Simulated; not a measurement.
# ZnCu2, a composed functional: a self-consistent calculation at fixed positions

Program: an electronic-structure code (development build), plane waves with its own PAW datasets. The cell is a crystal's, with a point defect. It was generated, and needn't be a real material.

## Input

Lengths are in Å, energies in eV and positions fractional. Keys for the starting density, mixing and convergence are left out.

```yaml
crystal:
  lattice:
    - [0.059151, 3.001728, 3.208972]
    - [3.091399, 0.106221, 3.161902]
    - [3.122169, 2.985427, 0.075452]
  atoms:
    - { symbol: Zn, position: [0.425154, 0.547831, 0.527599] }
    - { symbol: Cu, position: [0.213081, 0.294033, 0.235638] }
    - { symbol: Cu, position: [0.746309, 0.744412, 0.741908] }
kpoints:
  mp_grid: { grid: [5, 5, 5], shift: [0.0, 0.5, 0.0] }
magnetization:
  spin_polarized: false
scf:
  occupations: { method: gaussian, width: 0.2552 }
  lower_state_search: "off"
hamiltonian:
  pseudopotentials: { kind: paw }
  xc: { exchange: pbe, correlation: lda }
basis:
  ecutwfc: 420
```

## Result

- Free energy: -16665.8496 eV per cell, -5555.2832 eV per atom (its zero depends on the PAW datasets)
- Energy extrapolated to zero smearing: -16665.8314 eV per cell
- Valence electrons: 50
- k-points at the start of the run: 63
- Spin: not polarised

Electrons near each atom are the smooth valence density's integral over a sphere (radii in Å: Zn 1.40, Cu 1.40). The spheres may overlap, only waves up to 11 Å⁻¹ are summed, and the values aren't ionic charges.

| Atom | Electrons |
|---|---|
| Zn 1 | 11.26 |
| Cu 2 | 18.28 |
| Cu 3 | 18.28 |

Long-wave Fourier components of the smooth valence density, as its integral over the cell times exp(-iG·r), in electrons:

| h k l | d, Å | Re | Im |
|---|---|---|---|
| 1 1 1 | 3.617 | -8.23 | 0.12 |
| 1 0 0 | 3.523 | -4.88 | -3.74 |
| 0 0 1 | 3.501 | -8.33 | 1.63 |
| 0 1 0 | 3.450 | -13.4 | 3.26 |
| 1 1 0 | 3.146 | -21.2 | 1.28 |
| 0 1 1 | 3.076 | -21.6 | -2.48 |
| 1 0 1 | 2.938 | -20.1 | -3.18 |
| 1 2 1 | 2.208 | 30.7 | -3.12 |
| 2 1 1 | 2.191 | 30.0 | 8.04 |
| 1 0 -1 | 2.190 | 29.8 | 5.49 |
| 1 1 2 | 2.157 | 30.6 | 2.37 |
| 0 1 -1 | 2.105 | 29.6 | -5.29 |
| 1 -1 0 | 2.094 | 26.9 | 10.2 |
| 2 2 1 | 1.913 | -7.85 | -1.18 |

This state isn't known to be the ground state.
